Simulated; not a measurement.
# O4N4C4, r2SCAN: a self-consistent calculation at fixed positions

Program: an electronic-structure code (development build), plane waves with its own PAW datasets. The cell is a known structure type with other elements put in, then strained and with its atoms displaced. It was generated, and needn't be a real material.

## Input

Lengths are in Å, energies in eV and positions fractional. Keys for the starting density, mixing and convergence are left out.

```yaml
crystal:
  lattice:
    - [4.45694, 0.02655, -0.009927]
    - [0.026887, 4.379743, -0.00494]
    - [-0.837279, -0.009943, 4.555739]
  atoms:
    - { symbol: O, position: [0.053836, 0.327211, 0.339896] }
    - { symbol: O, position: [0.943956, 0.822663, 0.177934] }
    - { symbol: O, position: [0.92912, 0.677208, 0.651751] }
    - { symbol: O, position: [0.062119, 0.178108, 0.816667] }
    - { symbol: "N", position: [0.450357, 0.76751, 0.462597] }
    - { symbol: "N", position: [0.540523, 0.232669, 0.02658] }
    - { symbol: "N", position: [0.557327, 0.261939, 0.527124] }
    - { symbol: "N", position: [0.4324, 0.737178, 0.995496] }
    - { symbol: C, position: [0.307794, 0.039931, 0.232999] }
    - { symbol: C, position: [0.729424, 0.54792, 0.290023] }
    - { symbol: C, position: [0.680992, 0.957442, 0.780992] }
    - { symbol: C, position: [0.289025, 0.465684, 0.715459] }
kpoints:
  mp_grid: { grid: [4, 4, 4], shift: [0.0, 0.5, 0.5] }
magnetization:
  spin_polarized: false
scf:
  occupations: { method: fermi_dirac }
  lower_state_search: "off"
hamiltonian:
  pseudopotentials: { kind: paw }
  xc: r2scan
basis:
  ecutwfc: 500
```

## Result

- Free energy: -4777.7444 eV per cell, -398.1454 eV per atom (its zero depends on the PAW datasets)
- Energy extrapolated to zero smearing: -4777.6285 eV per cell
- Valence electrons: 60
- k-points at the start of the run: 32
- Spin: not polarised

Electrons near each atom are the smooth valence density's integral over a sphere (radii in Å: O 0.95, N 1.02, C 1.06). The spheres may overlap, only waves up to 11 Å⁻¹ are summed, and the values aren't ionic charges.

| Atom | Electrons |
|---|---|
| O 1 | 5.52 |
| O 2 | 5.51 |
| O 3 | 5.50 |
| O 4 | 5.45 |
| N 5 | 4.72 |
| N 6 | 4.59 |
| N 7 | 4.62 |
| N 8 | 4.60 |
| C 9 | 3.59 |
| C 10 | 3.53 |
| C 11 | 3.41 |
| C 12 | 3.44 |

Long-wave Fourier components of the smooth valence density, as its integral over the cell times exp(-iG·r), in electrons:

| h k l | d, Å | Re | Im |
|---|---|---|---|
| 0 0 1 | 4.554 | -1.76 | -0.90 |
| 1 0 0 | 4.381 | 0.77 | -0.16 |
| 0 1 0 | 4.380 | 0.12 | 0.34 |
| 1 0 -1 | 3.493 | -1.28 | -1.01 |
| 0 1 -1 | 3.160 | 4.09 | 0.17 |
| 0 1 1 | 3.153 | 6.74 | -0.12 |
| 1 1 0 | 3.115 | -4.66 | -0.24 |
| 1 -1 0 | 3.080 | 2.45 | -0.30 |
| 1 0 1 | 2.903 | -1.05 | -0.85 |
| 1 1 -1 | 2.745 | 7.25 | 0.73 |
| 1 -1 -1 | 2.716 | 6.61 | -0.33 |
| 1 1 1 | 2.427 | 0.07 | 0.72 |
| 1 -1 1 | 2.413 | -1.30 | 1.17 |
| 0 0 2 | 2.277 | -2.82 | -0.35 |

This state isn't known to be the ground state.
